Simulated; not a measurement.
# Ti2Ge4, a composed functional: a self-consistent calculation at fixed positions

Program: an electronic-structure code (development build), plane waves with its own PAW datasets. The cell is a known structure type with other elements put in, then strained and with its atoms displaced. It was generated, and needn't be a real material.

## Input

Lengths are in Å, energies in eV and positions fractional. Keys for the starting density, mixing and convergence are left out.

```yaml
crystal:
  lattice:
    - [3.710943, -0.068845, 0.029163]
    - [1.990846, -7.215541, -0.008965]
    - [-0.028166, -0.011565, -3.604526]
  atoms:
    - { symbol: Ti, position: [0.102286, 0.779858, 0.752216], spin: 1.0 }
    - { symbol: Ti, position: [0.868013, 0.214082, 0.260882], spin: 1.0 }
    - { symbol: Ge, position: [0.776503, 0.502948, 0.760965] }
    - { symbol: Ge, position: [0.239698, 0.50547, 0.261423] }
    - { symbol: Ge, position: [0.407524, 0.097982, 0.765313] }
    - { symbol: Ge, position: [0.518703, 0.907238, 0.259092] }
kpoints:
  mp_grid: { grid: [3, 2, 3], shift: [0, 0, 0] }
magnetization:
  spin_polarized: true
scf:
  occupations: { method: fermi_dirac }
hamiltonian:
  pseudopotentials: { kind: paw }
  xc:
    exchange: pbe
    correlation: pbe
    exx: { coeff: 0.433, omega: 0.313 }
basis:
  ecutwfc: 420
```

## Result

The hybrid ran on the mesh above. Its free energy and density were then corrected to a 5×3×5 mesh, by adding the change that a PBE run showed between the two meshes.

- Free energy: -22185.2173 eV per cell, -3697.5362 eV per atom (its zero depends on the PAW datasets)
- Valence electrons: 80
- k-points at the start of the run: 10
- Spin: collinear, with every site's spin moment under 0.01 μB

Electrons near each atom are the smooth valence density's integral over a sphere (radii in Å: Ti 1.40, Ge 1.40). The spheres may overlap, only waves up to 11 Å⁻¹ are summed, and the values aren't ionic charges.

| Atom | Electrons |
|---|---|
| Ti 1 | 10.87 |
| Ti 2 | 10.84 |
| Ge 3 | 13.20 |
| Ge 4 | 13.22 |
| Ge 5 | 13.45 |
| Ge 6 | 13.42 |

Long-wave Fourier components of the smooth valence density, as its integral over the cell times exp(-iG·r), in electrons:

| h k l | d, Å | Re | Im |
|---|---|---|---|
| 0 1 0 | 7.177 | -0.13 | 0.42 |
| 1 1 0 | 3.624 | -9.13 | -2.74 |
| 0 0 1 | 3.604 | -0.07 | 0.00 |
| 0 2 0 | 3.589 | 13.7 | -1.96 |
| 1 0 0 | 3.559 | -4.84 | -3.58 |
| 0 1 1 | 3.230 | -3.14 | -0.80 |
| 0 1 -1 | 3.212 | 3.58 | 0.22 |
| 1 2 0 | 2.986 | -16.5 | -3.54 |
| 1 -1 0 | 2.880 | -20.1 | -3.20 |
| 1 1 -1 | 2.573 | -6.63 | 2.36 |
| 1 0 -1 | 2.554 | 2.83 | -2.75 |
| 0 2 1 | 2.552 | 11.5 | -1.76 |
| 1 1 1 | 2.538 | 5.03 | -3.74 |
| 0 2 -1 | 2.534 | -10.7 | -0.29 |

This state isn't known to be the ground state.
